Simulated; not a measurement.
# O2S2La2Cu2, BLYP: a self-consistent calculation at fixed positions

Program: an electronic-structure code (development build), plane waves with its own PAW datasets. The cell is strained, with displaced atoms. It was generated, and needn't be a real material.

## Input

Lengths are in Å, energies in eV and positions fractional. Keys for the starting density, mixing and convergence are left out.

```yaml
crystal:
  lattice:
    - [3.983493, 0.042944, 0.000862]
    - [0.042944, 3.997646, -0.00125]
    - [0.001837, -0.002664, 8.568373]
  atoms:
    - { symbol: O, position: [0.252397, 0.763555, 0.005719] }
    - { symbol: O, position: [0.752236, 0.232304, 0.005285] }
    - { symbol: S, position: [0.250193, 0.259736, 0.666799] }
    - { symbol: S, position: [0.76121, 0.752529, 0.338996] }
    - { symbol: La, position: [0.246674, 0.256582, 0.14886] }
    - { symbol: La, position: [0.751984, 0.747312, 0.848128] }
    - { symbol: Cu, position: [0.228794, 0.747644, 0.501099] }
    - { symbol: Cu, position: [0.763452, 0.240208, 0.50197] }
kpoints:
  mp_grid: { grid: [5, 5, 2], shift: [0.0, 0.5, 0.0] }
magnetization:
  spin_polarized: false
scf:
  occupations: { method: gaussian, width: 0.2849 }
  lower_state_search: "off"
hamiltonian:
  pseudopotentials: { kind: paw }
  xc: blyp
basis:
  ecutwfc: 420
```

## Result

- Free energy: -28769.8530 eV per cell, -3596.2316 eV per atom (its zero depends on the PAW datasets)
- Energy extrapolated to zero smearing: -28769.8530 eV per cell
- Valence electrons: 84
- k-points at the start of the run: 26
- Spin: not polarised

Electrons near each atom are the smooth valence density's integral over a sphere (radii in Å: O 0.95, S 1.32, La 1.40, Cu 1.40). The spheres may overlap, only waves up to 11 Å⁻¹ are summed, and the values aren't ionic charges.

| Atom | Electrons |
|---|---|
| O 1 | 5.74 |
| O 2 | 5.74 |
| S 3 | 5.47 |
| S 4 | 5.46 |
| La 5 | 8.34 |
| La 6 | 8.27 |
| Cu 7 | 18.57 |
| Cu 8 | 18.56 |

Long-wave Fourier components of the smooth valence density, as the integral over the cell of the density times exp(-iG·r), in electrons:

| h k l | d, Å | Re | Im |
|---|---|---|---|
| 0 0 1 | 8.568 | -19.3 | 0.14 |
| 0 0 2 | 4.284 | 35.9 | -1.33 |
| 0 1 0 | 3.997 | 1.26 | 0.04 |
| 1 0 0 | 3.983 | 3.99 | 0.06 |
| 0 1 -1 | 3.623 | 2.67 | -0.06 |
| 0 1 1 | 3.621 | -2.36 | -0.38 |
| 1 0 1 | 3.612 | -6.16 | -0.50 |
| 1 0 -1 | 3.611 | -0.74 | -0.06 |
| 0 1 -2 | 2.924 | 13.7 | -0.11 |
| 0 1 2 | 2.922 | -10.3 | 0.25 |
| 1 0 2 | 2.918 | -8.67 | 0.19 |
| 1 0 -2 | 2.916 | 14.7 | 0.04 |
| 0 0 3 | 2.856 | -21.9 | -0.57 |
| 1 1 0 | 2.852 | 24.9 | 2.21 |

This state isn't known to be the ground state.
